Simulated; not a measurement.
# Sn3Rh3Tm3, a composed functional: a self-consistent calculation at fixed positions

Program: an electronic-structure code (development build), plane waves with its own PAW datasets. The cell is a known structure type with other elements put in, at an estimated volume. It was generated, and needn't be a real material.

## Input

Lengths are in Å, energies in eV and positions fractional. Keys for the starting density, mixing and convergence are left out.

```yaml
crystal:
  lattice:
    - [7.502172, 0.0, 0.0]
    - [-3.751086, 6.497072, 0.0]
    - [0.0, 0.0, 3.70637]
  atoms:
    - { symbol: Sn, position: [0.2642, 0.0, 0.5] }
    - { symbol: Sn, position: [0.7358, 0.7358, 0.5] }
    - { symbol: Sn, position: [0.0, 0.2642, 0.5] }
    - { symbol: Rh, position: [0.6667, 0.3333, 0.5] }
    - { symbol: Rh, position: [0.3333, 0.6667, 0.5] }
    - { symbol: Tm, position: [0.59722, 0.0, 0.0] }
    - { symbol: Tm, position: [0.40278, 0.40278, 0.0] }
    - { symbol: Tm, position: [0.0, 0.59722, 0.0] }
    - { symbol: Rh, position: [0.0, 0.0, 0.0] }
kpoints:
  mp_grid: { grid: [3, 3, 5], shift: [0.0, 0.0, 0.5] }
magnetization:
  spin_polarized: false
scf:
  occupations: { method: cold, width: 0.0539 }
  lower_state_search: "off"
hamiltonian:
  pseudopotentials: { kind: paw }
  xc:
    exchange: { pbe: { weight: 1.0, kappa: 1.1, mu: 0.219 } }
    correlation: { pbe: { weight: 1.0, beta: 0.0788 } }
basis:
  ecutwfc: 420
```

## Result

- Free energy: -76016.9467 eV per cell, -8446.3274 eV per atom (its zero depends on the PAW datasets)
- Energy extrapolated to zero smearing: -76016.9798 eV per cell
- Valence electrons: 162
- k-points at the start of the run: 12
- Spin: not polarised

Electrons near each atom are the smooth valence density's integral over a sphere (radii in Å: Sn 1.40, Rh 1.40, Tm 1.40). The spheres may overlap, only waves up to 11 Å⁻¹ are summed, and the values aren't ionic charges.

| Atom | Electrons |
|---|---|
| Sn 1 | 12.45 |
| Sn 2 | 12.45 |
| Sn 3 | 12.45 |
| Rh 4 | 16.33 |
| Rh 5 | 16.33 |
| Tm 6 | 21.00 |
| Tm 7 | 21.00 |
| Tm 8 | 21.00 |
| Rh 9 | 16.48 |

Long-wave Fourier components of the smooth valence density, as its integral over the cell times exp(-iG·r), in electrons:

| h k l | d, Å | Re | Im |
|---|---|---|---|
| 0 1 0 | 6.497 | -3.27 | 0.00 |
| 1 0 0 | 6.497 | -3.27 | 0.00 |
| 1 -1 0 | 6.497 | -3.29 | 0.00 |
| 1 1 0 | 3.751 | 3.66 | 16.0 |
| 2 -1 0 | 3.751 | 3.66 | -16.0 |
| 1 -2 0 | 3.751 | 3.66 | 16.0 |
| 0 0 1 | 3.706 | 11.5 | 0.00 |
| 0 2 0 | 3.248 | 19.3 | 0.00 |
| 2 0 0 | 3.248 | 19.3 | 0.00 |
| 2 -2 0 | 3.248 | 19.3 | 0.00 |
| 0 1 1 | 3.219 | 5.23 | 0.00 |
| 0 1 -1 | 3.219 | 5.23 | 0.00 |
| 1 0 1 | 3.219 | 5.23 | 0.00 |
| 1 0 -1 | 3.219 | 5.23 | 0.00 |

This state isn't known to be the ground state.
